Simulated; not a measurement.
# ThSe, PBE: a self-consistent calculation at fixed positions

Program: an electronic-structure code (development build), plane waves with its own PAW datasets. The cell matches entry 1536157 of the Crystallography Open Database, at 1.000 times its volume per atom.

## Input

Lengths are in Å, energies in eV and positions fractional. Keys for the starting density, mixing and convergence are left out.

```yaml
crystal:
  lattice:
    - [0.0, 2.931589, 2.931589]
    - [2.931589, 0.0, 2.931589]
    - [2.931589, 2.931589, 0.0]
  atoms:
    - { symbol: Th, position: [0.5, 0.5, 0.5] }
    - { symbol: Se, position: [0.0, 0.0, 0.0] }
kpoints:
  mp_grid: { grid: [5, 5, 5], shift: [0.0, 0.0, 0.0] }
magnetization:
  spin_polarized: false
scf:
  occupations: { method: fermi_dirac }
  lower_state_search: "off"
hamiltonian:
  pseudopotentials: { kind: paw }
  xc: pbe
basis:
  ecutwfc: 420
```

## Result

- Free energy: -18705.7884 eV per cell, -9352.8942 eV per atom (its zero depends on the PAW datasets)
- Energy extrapolated to zero smearing: -18705.7547 eV per cell
- Valence electrons: 28
- k-points at the start of the run: 10
- Spin: not polarised

Electrons near each atom are the smooth valence density's integral over a sphere (radii in Å: Th 1.40, Se 1.40). The spheres may overlap, only waves up to 11 Å⁻¹ are summed, and the values aren't ionic charges.

| Atom | Electrons |
|---|---|
| Th 1 | 8.67 |
| Se 2 | 15.36 |

Long-wave Fourier components of the smooth valence density, as its integral over the cell times exp(-iG·r), in electrons:

| h k l | d, Å | Re | Im |
|---|---|---|---|
| 0 0 1 | 3.385 | 6.93 | 0.00 |
| 0 1 0 | 3.385 | 6.93 | 0.00 |
| 1 0 0 | 3.385 | 6.93 | 0.00 |
| 1 1 1 | 3.385 | 6.93 | 0.00 |
| 0 1 1 | 2.932 | 14.3 | 0.00 |
| 1 0 1 | 2.932 | 14.3 | 0.00 |
| 1 1 0 | 2.932 | 14.3 | 0.00 |
| 1 2 1 | 2.073 | 9.33 | 0.00 |
| 2 1 1 | 2.073 | 9.33 | 0.00 |
| 0 1 -1 | 2.073 | 9.33 | 0.00 |
| 1 0 -1 | 2.073 | 9.33 | 0.00 |
| 1 1 2 | 2.073 | 9.33 | 0.00 |
| 1 -1 0 | 2.073 | 9.33 | 0.00 |
| 0 1 2 | 1.768 | 6.35 | 0.00 |

This state isn't known to be the ground state.
